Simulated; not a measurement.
# Pt3Ce3Mg3, PBE: a self-consistent calculation at fixed positions

Program: an electronic-structure code (development build), plane waves with its own PAW datasets. The cell is strained, with displaced atoms. It was generated, and needn't be a real material.

## Input

Lengths are in Å, energies in eV and positions fractional. Keys for the starting density, mixing and convergence are left out.

```yaml
crystal:
  lattice:
    - [7.727196, 0.021237, 0.088506]
    - [-3.845206, 6.565521, -0.008473]
    - [0.048509, 0.022644, 4.321504]
  atoms:
    - { symbol: Pt, position: [0.997565, 0.998461, 0.000758] }
    - { symbol: Ce, position: [0.417383, 0.998179, 0.005851] }
    - { symbol: Ce, position: [0.582848, 0.584738, 0.992737] }
    - { symbol: Ce, position: [0.000635, 0.40797, 0.99299] }
    - { symbol: Mg, position: [0.762819, 0.996536, 0.507231] }
    - { symbol: Mg, position: [0.23681, 0.236532, 0.511278] }
    - { symbol: Mg, position: [0.995436, 0.758521, 0.496029] }
    - { symbol: Pt, position: [0.668875, 0.33219, 0.496599] }
    - { symbol: Pt, position: [0.340479, 0.67252, 0.505203] }
kpoints:
  mp_grid: { grid: [3, 3, 4], shift: [0.0, 0.0, 0.0] }
magnetization:
  spin_polarized: true
scf:
  occupations: { method: gaussian, width: 0.0342 }
hamiltonian:
  pseudopotentials: { kind: paw }
  xc: pbe
basis:
  ecutwfc: 420
```

## Result

- Free energy: -63074.3300 eV per cell, -7008.2589 eV per atom (its zero depends on the PAW datasets)
- Energy extrapolated to zero smearing: -63074.3255 eV per cell
- Valence electrons: 120
- k-points at the start of the run: 19
- Spin: collinear
- Total spin moment of the cell: about 2.8 μB

Electrons near each atom are the smooth valence density's integral over a sphere (radii in Å: Pt 1.40, Ce 1.40, Mg 1.40). The spheres may overlap, only waves up to 11 Å⁻¹ are summed, and the values aren't ionic charges. The spin moments are the program's own, from other spheres that don't overlap.

| Atom | Electrons | Spin moment, μB |
|---|---|---|
| Pt 1 | 16.94 | -0.01 |
| Ce 2 | 9.27 | 0.78 |
| Ce 3 | 9.27 | 0.79 |
| Ce 4 | 9.27 | 0.81 |
| Mg 5 | 9.02 | 0.01 |
| Mg 6 | 9.00 | 0.01 |
| Mg 7 | 8.99 | 0.01 |
| Pt 8 | 16.90 | -0.03 |
| Pt 9 | 16.91 | -0.02 |

Long-wave Fourier components of the smooth valence density, as its integral over the cell times exp(-iG·r), in electrons:

| h k l | d, Å | Re | Im |
|---|---|---|---|
| 1 0 0 | 6.677 | 3.11 | 0.98 |
| 1 -1 0 | 6.646 | 3.82 | 1.03 |
| 0 1 0 | 6.576 | 4.31 | 0.34 |
| 0 0 1 | 4.321 | -16.8 | 1.24 |
| 2 -1 0 | 3.863 | 25.7 | -2.89 |
| 1 1 0 | 3.822 | 24.5 | 1.29 |
| 1 -2 0 | 3.804 | 24.6 | 2.36 |
| 1 0 1 | 3.669 | 13.0 | -0.50 |
| 1 -1 1 | 3.646 | 10.9 | 1.07 |
| 0 1 1 | 3.628 | 12.1 | -0.83 |
| 1 -1 -1 | 3.599 | 13.5 | -0.31 |
| 0 1 -1 | 3.593 | 11.8 | -0.01 |
| 1 0 -1 | 3.587 | 11.8 | -0.39 |
| 2 0 0 | 3.338 | 4.26 | 1.37 |

This state isn't known to be the ground state. An open f shell has many self-consistent states, and a run often ends in a higher one.
